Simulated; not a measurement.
# S4HgIn2, PBE: a self-consistent calculation at fixed positions

Program: an electronic-structure code (development build), plane waves with its own PAW datasets. The cell is a known structure type with other elements put in, then strained and with its atoms displaced. It was generated, and needn't be a real material.

## Input

Lengths are in Å, energies in eV and positions fractional. Keys for the starting density, mixing and convergence are left out.

```yaml
crystal:
  lattice:
    - [0.01635, 5.566807, 0.055424]
    - [5.625478, 0.01635, -0.042532]
    - [2.86445, 2.734847, -5.868045]
  atoms:
    - { symbol: S, position: [0.354355, 0.403827, 0.728857] }
    - { symbol: S, position: [0.571534, 0.079875, 0.314074] }
    - { symbol: S, position: [0.933767, 0.851854, 0.691555] }
    - { symbol: S, position: [0.155308, 0.603564, 0.259777] }
    - { symbol: Hg, position: [0.989383, 0.04394, 0.999023] }
    - { symbol: In, position: [0.772127, 0.292419, 0.484536] }
    - { symbol: In, position: [0.482604, 0.476831, 0.010394] }
kpoints:
  mp_grid: { grid: [4, 4, 3], shift: [0.0, 0.0, 0.5] }
magnetization:
  spin_polarized: false
scf:
  occupations: { method: fermi_dirac }
  lower_state_search: "off"
hamiltonian:
  pseudopotentials: { kind: paw }
  xc: pbe
basis:
  ecutwfc: 420
```

## Result

- Free energy: -28619.4824 eV per cell, -4088.4975 eV per atom (its zero depends on the PAW datasets)
- Energy extrapolated to zero smearing: -28619.4822 eV per cell
- Valence electrons: 70
- k-points at the start of the run: 26
- Spin: not polarised

Electrons near each atom are the smooth valence density's integral over a sphere (radii in Å: S 1.32, Hg 1.40, In 1.40). The spheres may overlap, only waves up to 11 Å⁻¹ are summed, and the values aren't ionic charges.

| Atom | Electrons |
|---|---|
| S 1 | 5.30 |
| S 2 | 5.22 |
| S 3 | 5.11 |
| S 4 | 5.42 |
| Hg 5 | 18.53 |
| In 6 | 11.51 |
| In 7 | 11.46 |

Long-wave Fourier components of the smooth valence density, as the integral over the cell of the density times exp(-iG·r), in electrons:

| h k l | d, Å | Re | Im |
|---|---|---|---|
| 0 0 1 | 5.873 | 12.8 | -1.59 |
| 0 1 1 | 5.103 | 5.51 | 3.42 |
| 1 0 0 | 5.069 | 7.68 | 6.61 |
| 0 1 0 | 5.044 | 2.49 | -14.2 |
| 1 0 1 | 4.992 | 6.04 | -7.82 |
| 1 1 1 | 3.969 | 14.9 | 0.97 |
| 1 -1 0 | 3.945 | 13.6 | 3.86 |
| 1 -1 -1 | 3.312 | 27.7 | -5.93 |
| 1 1 0 | 3.293 | 27.6 | 7.73 |
| 1 1 2 | 3.283 | 30.0 | -14.9 |
| 1 -1 1 | 3.238 | 29.5 | 16.7 |
| 0 1 2 | 3.236 | 7.74 | -11.4 |
| 1 0 -1 | 3.232 | 3.81 | -10.2 |
| 0 1 -1 | 3.191 | 6.63 | 2.55 |

This state isn't known to be the ground state.
